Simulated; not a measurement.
# Be4Cu4H, PBE: a self-consistent calculation at fixed positions

Program: an electronic-structure code (development build), plane waves with its own PAW datasets. The cell is a crystal's, with a point defect. It was generated, and needn't be a real material. It carries a charge of +1 e.

## Input

Lengths are in Å, energies in eV and positions fractional. Keys for the starting density, mixing and convergence are left out.

```yaml
crystal:
  lattice:
    - [5.44229, 2.708585, 0.012259]
    - [-0.006724, 5.430618, 0.006484]
    - [0.004508, 0.003242, 2.72266]
  atoms:
    - { symbol: Be, position: [0.019354, 0.988722, 0.016616] }
    - { symbol: Be, position: [0.006734, 0.512328, 0.047501] }
    - { symbol: Be, position: [0.539359, 0.212201, 0.025882] }
    - { symbol: Be, position: [0.494647, 0.755825, 0.985013] }
    - { symbol: Cu, position: [0.223792, 0.11722, 0.50481] }
    - { symbol: Cu, position: [0.243617, 0.634023, 0.530073] }
    - { symbol: Cu, position: [0.753492, 0.37244, 0.488028] }
    - { symbol: Cu, position: [0.744397, 0.884118, 0.501637] }
    - { symbol: H, position: [0.98598, 0.985189, 0.551643] }
kpoints:
  mp_grid: { grid: [4, 4, 7], shift: [0.0, 0.0, 0.5] }
magnetization:
  spin_polarized: true
scf:
  occupations: { method: fermi_dirac, width: 0.1184 }
hamiltonian:
  pseudopotentials: { kind: paw }
  xc: pbe
total_charge: 1
basis:
  ecutwfc: 420
```

## Result

- Free energy: -26899.7162 eV per cell, -2988.8574 eV per atom (its zero depends on the PAW datasets)
- Energy extrapolated to zero smearing: -26899.6624 eV per cell
- Valence electrons: 84
- k-points at the start of the run: 58
- Spin: collinear, with every site's spin moment under 0.01 μB

Electrons near each atom are the smooth valence density's integral over a sphere (radii in Å: Be 1.31, Cu 1.40, H 0.66). The spheres may overlap, only waves up to 11 Å⁻¹ are summed, and the values aren't ionic charges.

| Atom | Electrons |
|---|---|
| Be 1 | 2.86 |
| Be 2 | 2.01 |
| Be 3 | 2.05 |
| Be 4 | 1.99 |
| Cu 5 | 18.90 |
| Cu 6 | 18.86 |
| Cu 7 | 18.84 |
| Cu 8 | 18.97 |
| H 9 | 0.81 |

Long-wave Fourier components of the smooth valence density, as the integral over the cell of the density times exp(-iG·r), in electrons:

| h k l | d, Å | Re | Im |
|---|---|---|---|
| 1 0 0 | 5.446 | 4.20 | 0.37 |
| 0 1 0 | 4.865 | 3.31 | 0.67 |
| 1 1 0 | 4.855 | 4.04 | -2.06 |
| 1 -1 0 | 3.022 | -0.91 | 1.45 |
| 2 1 0 | 3.015 | -1.97 | -4.56 |
| 2 0 0 | 2.723 | -52.4 | -6.29 |
| 0 0 1 | 2.723 | -53.9 | 2.09 |
| 1 2 0 | 2.715 | -52.5 | -1.46 |
| 1 0 1 | 2.438 | 0.77 | -0.19 |
| 0 2 0 | 2.432 | 1.50 | 0.04 |
| 1 0 -1 | 2.432 | -6.58 | -0.63 |
| 2 2 0 | 2.428 | -5.16 | -1.08 |
| 1 1 1 | 2.378 | -4.76 | 2.76 |
| 0 1 1 | 2.377 | -4.54 | -0.43 |

This state isn't known to be the ground state.
